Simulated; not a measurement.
# As8Sr6, a composed functional: a self-consistent calculation at fixed positions

Program: an electronic-structure code (development build), plane waves with its own PAW datasets. The cell matches entry 7221205 of the Crystallography Open Database, at 1.033 times its volume per atom.

## Input

Lengths are in Å, energies in eV and positions fractional. Keys for the starting density, mixing and convergence are left out.

```yaml
crystal:
  lattice:
    - [-7.500236, 0.0, 3.017278]
    - [0.0, 0.0, 6.034556]
    - [0.0, 9.041726, 3.017278]
  atoms:
    - { symbol: As, position: [0.8284, 0.8438, 0.9942] }
    - { symbol: As, position: [0.1716, 0.6664, 0.0058] }
    - { symbol: As, position: [0.6716, 0.9222, 0.4942] }
    - { symbol: As, position: [0.3284, 0.088, 0.5058] }
    - { symbol: As, position: [0.3278, 0.3978, 0.841] }
    - { symbol: As, position: [0.6722, 0.5666, 0.159] }
    - { symbol: As, position: [0.1722, 0.9756, 0.341] }
    - { symbol: As, position: [0.8278, 0.4888, 0.659] }
    - { symbol: Sr, position: [0.0, 0.25, 0.0] }
    - { symbol: Sr, position: [0.5, 0.5, 0.5] }
    - { symbol: Sr, position: [0.496, 0.1418, 0.165] }
    - { symbol: Sr, position: [0.504, 0.8028, 0.835] }
    - { symbol: Sr, position: [0.004, 0.8878, 0.665] }
    - { symbol: Sr, position: [0.996, 0.5568, 0.335] }
kpoints:
  mp_grid: { grid: [3, 4, 2], shift: [0.0, 0.5, 0.5] }
magnetization:
  spin_polarized: false
scf:
  occupations: { method: fermi_dirac }
  lower_state_search: "off"
hamiltonian:
  pseudopotentials: { kind: paw }
  xc: { exchange: r2scan, correlation: pbe }
basis:
  ecutwfc: 500
```

## Result

- Free energy: -60257.2138 eV per cell, -4304.0867 eV per atom (its zero depends on the PAW datasets)
- Energy extrapolated to zero smearing: -60257.2127 eV per cell
- Valence electrons: 180
- k-points at the start of the run: 12
- Spin: not polarised

Electrons near each atom are the smooth valence density's integral over a sphere (radii in Å: As 1.40, Sr 1.40). The spheres may overlap, only waves up to 11 Å⁻¹ are summed, and the values aren't ionic charges.

| Atom | Electrons |
|---|---|
| As 1 | 14.10 |
| As 2 | 14.10 |
| As 3 | 14.10 |
| As 4 | 14.10 |
| As 5 | 14.12 |
| As 6 | 14.12 |
| As 7 | 14.12 |
| As 8 | 14.12 |
| Sr 9 | 8.01 |
| Sr 10 | 8.01 |
| Sr 11 | 8.01 |
| Sr 12 | 8.01 |
| Sr 13 | 8.01 |
| Sr 14 | 8.01 |

Long-wave Fourier components of the smooth valence density, as its integral over the cell times exp(-iG·r), in electrons:

| h k l | d, Å | Re | Im |
|---|---|---|---|
| 1 0 1 | 5.773 | 11.1 | 0.00 |
| 1 0 -1 | 5.773 | 11.1 | 0.00 |
| 0 1 0 | 5.348 | -1.06 | 21.2 |
| 0 1 1 | 5.348 | -21.2 | -1.06 |
| 1 1 0 | 5.348 | -21.2 | -1.06 |
| 1 1 1 | 5.348 | -1.06 | 21.2 |
| 0 0 2 | 4.521 | 29.2 | 0.00 |
| 0 1 2 | 4.102 | 21.3 | 23.2 |
| 0 1 -1 | 4.102 | -23.2 | 21.3 |
| 1 1 2 | 4.102 | -23.2 | 21.3 |
| 1 1 -1 | 4.102 | 21.3 | 23.2 |
| 1 0 2 | 3.872 | 34.0 | 0.00 |
| 1 0 -2 | 3.872 | -34.0 | 0.00 |
| 1 -1 0 | 3.766 | 17.1 | -20.5 |

This state isn't known to be the ground state.
